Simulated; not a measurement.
# H4La2, PBE: a self-consistent calculation at fixed positions

Program: an electronic-structure code (development build), plane waves with its own PAW datasets. The cell is strained, with displaced atoms. It was generated, and needn't be a real material.

## Input

Lengths are in Å, energies in eV and positions fractional. Keys for the starting density, mixing and convergence are left out.

```yaml
crystal:
  lattice:
    - [-2.861982, 5.709702, 2.844271]
    - [2.856183, -0.00506, 2.848592]
    - [2.848554, 2.846853, 0.002568]
  atoms:
    - { symbol: H, position: [0.134399, 0.359363, 0.265391] }
    - { symbol: H, position: [0.612238, 0.843281, 0.233844] }
    - { symbol: H, position: [0.403536, 0.172299, 0.731807] }
    - { symbol: H, position: [0.844218, 0.646457, 0.678677] }
    - { symbol: La, position: [0.022986, 0.995555, 0.955995] }
    - { symbol: La, position: [0.469383, 0.419766, 0.961619] }
kpoints:
  mp_grid: { grid: [3, 5, 6], shift: [0.0, 0.5, 0.5] }
magnetization:
  spin_polarized: false
scf:
  occupations: { method: fermi_dirac }
  lower_state_search: "off"
hamiltonian:
  pseudopotentials: { kind: paw }
  xc: pbe
basis:
  ecutwfc: 420
```

## Result

- Free energy: -12565.9402 eV per cell, -2094.3234 eV per atom (its zero depends on the PAW datasets)
- Energy extrapolated to zero smearing: -12565.9127 eV per cell
- Valence electrons: 26
- k-points at the start of the run: 45
- Spin: not polarised

Electrons near each atom are the smooth valence density's integral over a sphere (radii in Å: H 0.66, La 1.40). The spheres may overlap, only waves up to 11 Å⁻¹ are summed, and the values aren't ionic charges.

| Atom | Electrons |
|---|---|
| H 1 | 0.69 |
| H 2 | 0.65 |
| H 3 | 0.76 |
| H 4 | 0.64 |
| La 5 | 8.16 |
| La 6 | 8.32 |

Long-wave Fourier components of the smooth valence density, as its integral over the cell times exp(-iG·r), in electrons:

| h k l | d, Å | Re | Im |
|---|---|---|---|
| 1 0 0 | 6.588 | -0.30 | -2.77 |
| 0 1 1 | 3.439 | 1.55 | -2.01 |
| 0 1 0 | 3.437 | 0.38 | -2.19 |
| 1 0 1 | 3.435 | -0.13 | -1.67 |
| 1 -1 0 | 3.297 | 9.52 | -2.16 |
| 2 0 0 | 3.294 | 8.67 | 0.31 |
| 1 1 1 | 3.290 | 7.08 | 4.48 |
| 0 0 1 | 3.286 | 8.38 | 2.25 |
| 1 -1 -1 | 2.854 | 3.53 | -3.26 |
| 2 0 1 | 2.852 | 4.01 | 1.71 |
| 1 1 0 | 2.846 | 3.63 | 2.02 |
| 2 -1 0 | 2.623 | 0.12 | -0.33 |
| 2 1 1 | 2.614 | 2.52 | -2.28 |
| 1 0 -1 | 2.612 | -0.32 | -1.03 |

This state isn't known to be the ground state.
